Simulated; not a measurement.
# Ca3B7Ag2, revPBE: a self-consistent calculation at fixed positions

Program: an electronic-structure code (development build), plane waves with its own PAW datasets. The cell is a known structure type with other elements put in, then strained and with its atoms displaced. It was generated, and needn't be a real material.

## Input

Lengths are in Å, energies in eV and positions fractional. Keys for the starting density, mixing and convergence are left out.

```yaml
crystal:
  lattice:
    - [2.478803, 4.279612, 0.011675]
    - [-2.466959, 4.272774, 0.017335]
    - [-0.01295, -2.824155, 7.969879]
  atoms:
    - { symbol: Ca, position: [0.137928, 0.146019, 0.428223] }
    - { symbol: Ca, position: [0.866337, 0.846442, 0.567362] }
    - { symbol: B, position: [0.527615, 0.571441, 0.241807] }
    - { symbol: B, position: [0.100908, 0.587389, 0.263097] }
    - { symbol: B, position: [0.606265, 0.089866, 0.266831] }
    - { symbol: B, position: [0.909394, 0.42413, 0.74731] }
    - { symbol: B, position: [0.428777, 0.420296, 0.75779] }
    - { symbol: B, position: [0.414798, 0.892547, 0.753089] }
    - { symbol: B, position: [0.494356, 0.529092, 0.498788] }
    - { symbol: Ca, position: [0.98535, 0.990474, 0.996519] }
    - { symbol: Ag, position: [0.334089, 0.348381, 0.00242] }
    - { symbol: Ag, position: [0.674013, 0.676838, 0.000827] }
kpoints:
  mp_grid: { grid: [4, 4, 3], shift: [0.5, 0.0, 0.5] }
magnetization:
  spin_polarized: false
scf:
  occupations: { method: gaussian, width: 0.109 }
  lower_state_search: "off"
hamiltonian:
  pseudopotentials: { kind: paw }
  xc: revpbe
basis:
  ecutwfc: 420
```

## Result

- Free energy: -21738.5578 eV per cell, -1811.5465 eV per atom (its zero depends on the PAW datasets)
- Energy extrapolated to zero smearing: -21738.5449 eV per cell
- Valence electrons: 89
- k-points at the start of the run: 24
- Spin: not polarised

Electrons near each atom are the smooth valence density's integral over a sphere (radii in Å: Ca 1.40, B 1.15, Ag 1.40). The spheres may overlap, only waves up to 11 Å⁻¹ are summed, and the values aren't ionic charges.

| Atom | Electrons |
|---|---|
| Ca 1 | 8.62 |
| Ca 2 | 8.62 |
| B 3 | 2.44 |
| B 4 | 2.37 |
| B 5 | 2.33 |
| B 6 | 2.31 |
| B 7 | 2.34 |
| B 8 | 2.34 |
| B 9 | 2.29 |
| Ca 10 | 8.63 |
| Ag 11 | 18.40 |
| Ag 12 | 18.34 |

Long-wave Fourier components of the smooth valence density, as its integral over the cell times exp(-iG·r), in electrons:

| h k l | d, Å | Re | Im |
|---|---|---|---|
| 0 0 1 | 7.979 | 25.3 | -0.40 |
| 1 0 0 | 4.220 | -3.92 | 0.44 |
| 0 1 0 | 4.213 | -5.70 | 2.47 |
| 1 1 -1 | 4.205 | -5.71 | 3.07 |
| 1 1 0 | 4.035 | -9.67 | 2.92 |
| 1 0 -1 | 4.034 | -10.7 | 0.69 |
| 0 1 -1 | 4.020 | -10.6 | 1.14 |
| 0 0 2 | 3.990 | 36.1 | 0.69 |
| 0 1 1 | 3.488 | -16.4 | 1.04 |
| 1 0 1 | 3.487 | -16.3 | 1.27 |
| 1 1 -2 | 3.468 | -16.4 | 1.64 |
| 1 1 1 | 3.200 | -7.77 | 1.90 |
| 1 0 -2 | 3.191 | -7.19 | 0.83 |
| 0 1 -2 | 3.181 | -9.03 | 0.82 |

This state isn't known to be the ground state.
